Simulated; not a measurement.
# Rb3F6Tl, ωPBEh: a self-consistent calculation at fixed positions

Program: an electronic-structure code (development build), plane waves with its own PAW datasets. The cell is strained, with displaced atoms. It was generated, and needn't be a real material.

## Input

Lengths are in Å, energies in eV and positions fractional. Keys for the starting density, mixing and convergence are left out.

```yaml
crystal:
  lattice:
    - [-0.19695, 6.540169, 0.034331]
    - [6.513337, -0.19695, 0.049397]
    - [3.122526, 3.146821, -4.579109]
  atoms:
    - { symbol: Rb, position: [0.500805, 0.492412, 0.003485] }
    - { symbol: F, position: [0.213312, 0.204688, 0.580327] }
    - { symbol: F, position: [0.802481, 0.79436, 0.42166] }
    - { symbol: Rb, position: [0.75106, 0.246649, 0.502522] }
    - { symbol: Rb, position: [0.251865, 0.754617, 0.505165] }
    - { symbol: F, position: [0.000314, 0.300652, 0.993941] }
    - { symbol: F, position: [0.283328, 0.993348, 0.005865] }
    - { symbol: F, position: [0.01267, 0.718849, 0.980159] }
    - { symbol: F, position: [0.708829, 0.000405, 0.998764] }
    - { symbol: Tl, position: [0.996748, 0.99575, 0.008623] }
kpoints:
  mp_grid: { grid: [2, 2, 3], shift: [0, 0, 0] }
magnetization:
  spin_polarized: false
scf:
  occupations: { method: methfessel_paxton, width: 0.0602 }
hamiltonian:
  pseudopotentials: { kind: paw }
  xc: wpbeh
basis:
  ecutwfc: 420
```

## Result

The hybrid ran on the mesh above. Its free energy and density were then corrected to a 4×4×4 mesh, by adding the change that a PBE run showed between the two meshes.

- Free energy: -26096.9041 eV per cell, -2609.6904 eV per atom (its zero depends on the PAW datasets)
- Valence electrons: 82
- k-points at the start of the run: 8
- Spin: not polarised

Electrons near each atom are the smooth valence density's integral over a sphere (radii in Å: Rb 1.40, F 0.96, Tl 1.40). The spheres may overlap, only waves up to 11 Å⁻¹ are summed, and the values aren't ionic charges.

| Atom | Electrons |
|---|---|
| Rb 1 | 7.45 |
| F 2 | 6.80 |
| F 3 | 6.83 |
| Rb 4 | 7.48 |
| Rb 5 | 7.49 |
| F 6 | 6.82 |
| F 7 | 6.86 |
| F 8 | 6.85 |
| F 9 | 6.83 |
| Tl 10 | 12.71 |

Long-wave Fourier components of the smooth valence density, as its integral over the cell times exp(-iG·r), in electrons:

| h k l | d, Å | Re | Im |
|---|---|---|---|
| 1 0 0 | 5.362 | 17.4 | -0.59 |
| 0 1 0 | 5.359 | 17.5 | 0.42 |
| 1 0 1 | 5.305 | 16.4 | 0.22 |
| 0 1 1 | 5.279 | 15.2 | -0.46 |
| 1 -1 0 | 4.754 | 9.11 | -1.10 |
| 0 0 1 | 4.620 | 17.8 | 0.60 |
| 1 1 1 | 4.475 | 9.65 | -0.19 |
| 1 -1 1 | 3.319 | 5.19 | -0.72 |
| 1 -1 -1 | 3.308 | 4.66 | 1.05 |
| 2 0 1 | 3.265 | 34.5 | -2.22 |
| 0 2 1 | 3.252 | 34.8 | 0.72 |
| 1 1 0 | 3.245 | 6.37 | 1.02 |
| 1 1 2 | 3.185 | 3.93 | -0.63 |
| 2 -1 0 | 2.849 | -7.66 | -0.18 |

This state isn't known to be the ground state.
